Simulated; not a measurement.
# Li8Te4B8, r2SCAN: a self-consistent calculation at fixed positions

Program: an electronic-structure code (development build), plane waves with its own PAW datasets. The cell is disordered. It was generated, and needn't be a real material.

## Input

Lengths are in Å, energies in eV and positions fractional. Keys for the starting density, mixing and convergence are left out.

```yaml
crystal:
  lattice:
    - [8.809092, 0.081676, -0.182722]
    - [0.026718, 8.144819, -1.440166]
    - [-0.248472, 0.748845, 8.599548]
  atoms:
    - { symbol: Li, position: [0.28605, 0.642246, 0.68057] }
    - { symbol: Li, position: [0.794985, 0.083525, 0.349612] }
    - { symbol: Li, position: [0.310084, 0.285991, 0.462799] }
    - { symbol: Li, position: [0.076913, 0.340476, 0.150344] }
    - { symbol: Li, position: [0.067849, 0.82896, 0.204936] }
    - { symbol: Li, position: [0.407563, 0.002745, 0.174952] }
    - { symbol: Li, position: [0.546072, 0.839571, 0.500799] }
    - { symbol: Li, position: [0.378315, 0.582003, 0.229674] }
    - { symbol: Te, position: [0.609579, 0.193829, 0.715024] }
    - { symbol: Te, position: [0.920245, 0.815191, 0.63993] }
    - { symbol: Te, position: [0.781619, 0.576796, 0.295247] }
    - { symbol: Te, position: [0.704253, 0.815423, 0.976816] }
    - { symbol: B, position: [0.157382, 0.192809, 0.75314] }
    - { symbol: B, position: [0.048952, 0.601392, 0.910836] }
    - { symbol: B, position: [0.612988, 0.28093, 0.119792] }
    - { symbol: B, position: [0.674759, 0.554842, 0.66891] }
    - { symbol: B, position: [0.507748, 0.502687, 0.915476] }
    - { symbol: B, position: [0.215353, 0.948244, 0.51936] }
    - { symbol: B, position: [0.805993, 0.421808, 0.94] }
    - { symbol: B, position: [0.977399, 0.043666, 0.943499] }
kpoints:
  mp_grid: { grid: [2, 3, 2], shift: [0.0, 0.0, 0.5] }
magnetization:
  spin_polarized: false
scf:
  occupations: { method: fermi_dirac, width: 0.0822 }
  lower_state_search: "off"
hamiltonian:
  pseudopotentials: { kind: paw }
  xc: r2scan
basis:
  ecutwfc: 500
```

## Result

- Free energy: -30839.7219 eV per cell, -1541.9861 eV per atom (its zero depends on the PAW datasets)
- Energy extrapolated to zero smearing: -30839.6088 eV per cell
- Valence electrons: 112
- k-points at the start of the run: 6
- Spin: not polarised

Electrons near each atom are the smooth valence density's integral over a sphere (radii in Å: Li 1.40, Te 1.40, B 1.15). The spheres may overlap, only waves up to 11 Å⁻¹ are summed, and the values aren't ionic charges.

| Atom | Electrons |
|---|---|
| Li 1 | 2.21 |
| Li 2 | 2.15 |
| Li 3 | 2.24 |
| Li 4 | 2.21 |
| Li 5 | 2.24 |
| Li 6 | 2.21 |
| Li 7 | 2.25 |
| Li 8 | 2.24 |
| Te 9 | 13.90 |
| Te 10 | 13.85 |
| Te 11 | 13.91 |
| Te 12 | 13.87 |
| B 13 | 1.86 |
| B 14 | 1.90 |
| B 15 | 1.92 |
| B 16 | 1.90 |
| B 17 | 1.94 |
| B 18 | 1.95 |
| B 19 | 1.92 |
| B 20 | 1.90 |

Long-wave Fourier components of the smooth valence density, as its integral over the cell times exp(-iG·r), in electrons:

| h k l | d, Å | Re | Im |
|---|---|---|---|
| 1 0 0 | 8.800 | -0.25 | 39.6 |
| 0 0 1 | 8.592 | 1.41 | 12.2 |
| 0 1 0 | 8.239 | 1.26 | 18.0 |
| 1 0 -1 | 6.299 | -1.81 | 9.69 |
| 0 1 -1 | 6.225 | -7.06 | -14.1 |
| 1 1 0 | 6.050 | -13.0 | 13.9 |
| 1 0 1 | 6.007 | -7.59 | 4.26 |
| 1 -1 0 | 5.979 | 14.8 | -19.9 |
| 0 1 1 | 5.703 | 3.60 | 17.2 |
| 1 1 -1 | 5.189 | 19.6 | -14.0 |
| 1 -1 1 | 4.981 | 2.86 | 14.1 |
| 1 -1 -1 | 4.838 | 2.20 | 16.4 |
| 1 1 1 | 4.736 | -32.7 | 3.56 |
| 2 0 0 | 4.400 | -11.9 | -6.30 |

This state isn't known to be the ground state.
